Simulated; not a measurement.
# W6Sb2, r2SCAN: a self-consistent calculation at fixed positions

Program: an electronic-structure code (development build), plane waves with its own PAW datasets. The cell is a known structure type with other elements put in, at an estimated volume. It was generated, and needn't be a real material.

## Input

Lengths are in Å, energies in eV and positions fractional. Keys for the starting density, mixing and convergence are left out.

```yaml
crystal:
  lattice:
    - [5.757668, 0.0, 0.0]
    - [0.0, 4.61173, 0.0]
    - [0.0, 0.0, 5.001588]
  atoms:
    - { symbol: W, position: [0.0, 0.25, 0.6631] }
    - { symbol: W, position: [0.5, 0.25, 0.6631] }
    - { symbol: W, position: [0.5, 0.75, 0.3369] }
    - { symbol: W, position: [0.0, 0.75, 0.3369] }
    - { symbol: W, position: [0.25, 0.75, 0.8277] }
    - { symbol: W, position: [0.75, 0.25, 0.1723] }
    - { symbol: Sb, position: [0.25, 0.25, 0.1687] }
    - { symbol: Sb, position: [0.75, 0.75, 0.8313] }
kpoints:
  mp_grid: { grid: [3, 4, 4], shift: [0.5, 0.5, 0.0] }
magnetization:
  spin_polarized: false
scf:
  occupations: { method: gaussian, width: 0.0357 }
  lower_state_search: "off"
hamiltonian:
  pseudopotentials: { kind: paw }
  xc: r2scan
basis:
  ecutwfc: 500
```

## Result

- Free energy: -75377.0142 eV per cell, -9422.1268 eV per atom (its zero depends on the PAW datasets)
- Energy extrapolated to zero smearing: -75377.0132 eV per cell
- Valence electrons: 114
- k-points at the start of the run: 12
- Spin: not polarised

Electrons near each atom are the smooth valence density's integral over a sphere (radii in Å: W 1.40, Sb 1.40). The spheres may overlap, only waves up to 11 Å⁻¹ are summed, and the values aren't ionic charges.

| Atom | Electrons |
|---|---|
| W 1 | 12.63 |
| W 2 | 12.63 |
| W 3 | 12.63 |
| W 4 | 12.63 |
| W 5 | 12.61 |
| W 6 | 12.61 |
| Sb 7 | 13.52 |
| Sb 8 | 13.52 |

Long-wave Fourier components of the smooth valence density, as its integral over the cell times exp(-iG·r), in electrons:

| h k l | d, Å | Re | Im |
|---|---|---|---|
| 0 0 1 | 5.002 | -0.85 | 0.00 |
| 1 0 1 | 3.776 | -1.87 | 0.00 |
| 1 0 -1 | 3.776 | 1.87 | 0.00 |
| 1 1 0 | 3.599 | -2.53 | 0.00 |
| 1 -1 0 | 3.599 | 2.53 | 0.00 |
| 0 1 1 | 3.390 | -3.09 | 0.00 |
| 0 1 -1 | 3.390 | 3.09 | 0.00 |
| 1 1 1 | 2.921 | -1.85 | 0.00 |
| 1 1 -1 | 2.921 | -1.85 | 0.00 |
| 1 -1 1 | 2.921 | 1.85 | 0.00 |
| 1 -1 -1 | 2.921 | 1.85 | 0.00 |
| 2 0 0 | 2.879 | -3.17 | 0.00 |
| 0 0 2 | 2.501 | -24.9 | 0.00 |
| 2 0 1 | 2.495 | -24.6 | 0.00 |

This state isn't known to be the ground state.
